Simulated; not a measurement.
# Ta2Br6Mn2, PBE: a self-consistent calculation at fixed positions

Program: an electronic-structure code (development build), plane waves with its own PAW datasets. The cell is a known structure type with other elements put in, at an estimated volume. It was generated, and needn't be a real material.

## Input

Lengths are in Å, energies in eV and positions fractional. Keys for the starting density, mixing and convergence are left out.

```yaml
crystal:
  lattice:
    - [7.393159, 0.0, 0.0]
    - [0.0, 3.618226, 0.0]
    - [-3.264798, 0.0, 9.396349]
  atoms:
    - { symbol: Ta, position: [0.3339, 0.3443, 0.30055] }
    - { symbol: Ta, position: [0.6661, 0.8443, 0.69945] }
    - { symbol: Br, position: [0.9392, 0.362, 0.1864] }
    - { symbol: Br, position: [0.0608, 0.862, 0.8136] }
    - { symbol: Br, position: [0.4835, 0.863, 0.1588] }
    - { symbol: Br, position: [0.5165, 0.363, 0.8412] }
    - { symbol: Br, position: [0.7177, 0.367, 0.497] }
    - { symbol: Br, position: [0.2823, 0.867, 0.503] }
    - { symbol: Mn, position: [0.1151, 0.863, 0.0891] }
    - { symbol: Mn, position: [0.8849, 0.363, 0.9109] }
kpoints:
  mp_grid: { grid: [3, 5, 2], shift: [0.5, 0.5, 0.5] }
magnetization:
  spin_polarized: false
scf:
  occupations: { method: cold, width: 0.0442 }
  lower_state_search: "off"
hamiltonian:
  pseudopotentials: { kind: paw }
  xc: pbe
basis:
  ecutwfc: 420
```

## Result

- Free energy: -44361.0204 eV per cell, -4436.1020 eV per atom (its zero depends on the PAW datasets)
- Energy extrapolated to zero smearing: -44361.0194 eV per cell
- Valence electrons: 98
- k-points at the start of the run: 9
- Spin: not polarised

Electrons near each atom are the smooth valence density's integral over a sphere (radii in Å: Ta 1.40, Br 1.40, Mn 1.40). The spheres may overlap, only waves up to 11 Å⁻¹ are summed, and the values aren't ionic charges.

| Atom | Electrons |
|---|---|
| Ta 1 | 10.95 |
| Ta 2 | 10.95 |
| Br 3 | 6.11 |
| Br 4 | 6.11 |
| Br 5 | 6.11 |
| Br 6 | 6.11 |
| Br 7 | 6.09 |
| Br 8 | 6.09 |
| Mn 9 | 14.42 |
| Mn 10 | 14.42 |

Long-wave Fourier components of the smooth valence density, as its integral over the cell times exp(-iG·r), in electrons:

| h k l | d, Å | Re | Im |
|---|---|---|---|
| 0 0 1 | 9.396 | 16.0 | 0.00 |
| 1 0 0 | 6.984 | 6.46 | 0.00 |
| 1 0 -1 | 6.769 | 46.1 | 0.00 |
| 1 0 1 | 4.889 | -2.78 | 0.00 |
| 0 0 2 | 4.698 | -5.31 | 0.00 |
| 1 0 -2 | 4.673 | 16.0 | 0.00 |
| 2 0 -1 | 3.693 | 11.1 | 0.00 |
| 2 0 0 | 3.492 | 0.58 | 0.00 |
| 1 0 2 | 3.414 | 5.34 | 0.00 |
| 2 0 -2 | 3.384 | 17.5 | 0.00 |
| 0 1 1 | 3.377 | -3.11 | 0.42 |
| 0 1 -1 | 3.377 | 3.11 | -0.42 |
| 1 0 -3 | 3.289 | 2.21 | 0.00 |
| 1 1 0 | 3.213 | 7.68 | -8.71 |

This state isn't known to be the ground state.
